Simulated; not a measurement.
# CuO2Ir2Br2, r2SCAN: a self-consistent calculation at fixed positions

Program: an electronic-structure code (development build), plane waves with its own PAW datasets. The cell is a known structure type with other elements put in, at an estimated volume. It was generated, and needn't be a real material.

## Input

Lengths are in Å, energies in eV and positions fractional. Keys for the starting density, mixing and convergence are left out.

```yaml
crystal:
  lattice:
    - [0.0, 3.635266, 0.0]
    - [3.635266, 0.0, 0.0]
    - [1.817633, 1.817633, -8.097966]
  atoms:
    - { symbol: Cu, position: [0.0, 0.0, 0.0] }
    - { symbol: O, position: [0.5, 0.0, 0.0] }
    - { symbol: O, position: [0.0, 0.5, 0.0] }
    - { symbol: Ir, position: [0.4097, 0.4097, 0.1806] }
    - { symbol: Ir, position: [0.5903, 0.5903, 0.8194] }
    - { symbol: Br, position: [0.1707, 0.1707, 0.6586] }
    - { symbol: Br, position: [0.8293, 0.8293, 0.3414] }
kpoints:
  mp_grid: { grid: [5, 5, 3], shift: [0.0, 0.0, 0.5] }
magnetization:
  spin_polarized: false
scf:
  occupations: { method: fermi_dirac }
  lower_state_search: "off"
hamiltonian:
  pseudopotentials: { kind: paw }
  xc: r2scan
basis:
  ecutwfc: 500
```

## Result

- Free energy: -37241.3210 eV per cell, -5320.1887 eV per atom (its zero depends on the PAW datasets)
- Energy extrapolated to zero smearing: -37241.1953 eV per cell
- Valence electrons: 79
- k-points at the start of the run: 24
- Spin: not polarised

Electrons near each atom are the smooth valence density's integral over a sphere (radii in Å: Cu 1.40, O 0.95, Ir 1.40, Br 1.40). The spheres may overlap, only waves up to 11 Å⁻¹ are summed, and the values aren't ionic charges.

| Atom | Electrons |
|---|---|
| Cu 1 | 20.26 |
| O 2 | 5.73 |
| O 3 | 5.73 |
| Ir 4 | 15.65 |
| Ir 5 | 15.65 |
| Br 6 | 6.06 |
| Br 7 | 6.06 |

Long-wave Fourier components of the smooth valence density, as its integral over the cell times exp(-iG·r), in electrons:

| h k l | d, Å | Re | Im |
|---|---|---|---|
| 0 0 1 | 8.098 | 36.1 | 0.00 |
| 0 0 2 | 4.049 | 6.71 | 0.00 |
| 0 1 0 | 3.547 | -0.28 | 0.00 |
| 0 1 1 | 3.547 | -0.28 | 0.00 |
| 1 0 0 | 3.547 | -0.28 | 0.00 |
| 1 0 1 | 3.547 | -0.28 | 0.00 |
| 0 1 2 | 3.015 | 11.5 | 0.00 |
| 0 1 -1 | 3.015 | 11.5 | 0.00 |
| 1 0 2 | 3.015 | 11.5 | 0.00 |
| 1 0 -1 | 3.015 | 11.5 | 0.00 |
| 0 0 3 | 2.699 | 9.00 | 0.00 |
| 1 1 1 | 2.571 | 26.5 | 0.00 |
| 1 -1 0 | 2.571 | 26.5 | 0.00 |
| 1 1 0 | 2.450 | 10.4 | 0.00 |

This state isn't known to be the ground state.
